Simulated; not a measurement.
# Se, PBE: a self-consistent calculation at fixed positions

Program: an electronic-structure code (development build), plane waves with its own PAW datasets. The system is an isolated atom, molecule or cluster in a periodic box.

## Input

Lengths are in Å, energies in eV and positions fractional. Keys for the starting density, mixing and convergence are left out.

```yaml
crystal:
  lattice:
    - [8.658048, 0.0, 0.0]
    - [0.0, 6.731716, 0.0]
    - [0.0, 0.0, 7.929117]
  atoms:
    - { symbol: Se, position: [0.695865, 0.489262, 0.547985] }
kpoints:
  mp_grid: { grid: [1, 1, 1], shift: [0.0, 0.0, 0.0] }
magnetization:
  spin_polarized: false
scf:
  occupations: { method: fermi_dirac }
  lower_state_search: "off"
hamiltonian:
  pseudopotentials: { kind: paw }
  xc: pbe
basis:
  ecutwfc: 420
```

## Result

- Free energy: -5465.9420 eV per cell, -5465.9420 eV per atom (its zero depends on the PAW datasets)
- Energy extrapolated to zero smearing: -5465.7511 eV per cell
- Valence electrons: 16
- k-points at the start of the run: 1
- Spin: not polarised

Electrons near each atom are the smooth valence density's integral over a sphere (radii in Å: Se 1.40). The spheres may overlap, only waves up to 11 Å⁻¹ are summed, and the values aren't ionic charges.

| Atom | Electrons |
|---|---|
| Se 1 | 14.46 |

Long-wave Fourier components of the smooth valence density, as its integral over the cell times exp(-iG·r), in electrons:

| h k l | d, Å | Re | Im |
|---|---|---|---|
| 1 0 0 | 8.658 | -5.04 | 14.2 |
| 0 0 1 | 7.929 | -14.3 | 4.43 |
| 0 1 0 | 6.732 | -14.5 | -0.98 |
| 1 0 1 | 5.848 | 0.55 | -14.1 |
| 1 0 -1 | 5.848 | 8.47 | -11.3 |
| 1 1 0 | 5.314 | 5.48 | -12.7 |
| 1 -1 0 | 5.314 | 3.72 | -13.3 |
| 0 1 1 | 5.132 | 13.3 | -3.17 |
| 0 1 -1 | 5.132 | 12.8 | 4.94 |
| 1 1 1 | 4.415 | -1.38 | 13.0 |
| 1 1 -1 | 4.415 | -8.49 | 9.89 |
| 1 -1 1 | 4.415 | 0.38 | 13.0 |
| 1 -1 -1 | 4.415 | -7.08 | 10.9 |
| 2 0 0 | 4.329 | -10.1 | -8.13 |

This state isn't known to be the ground state.
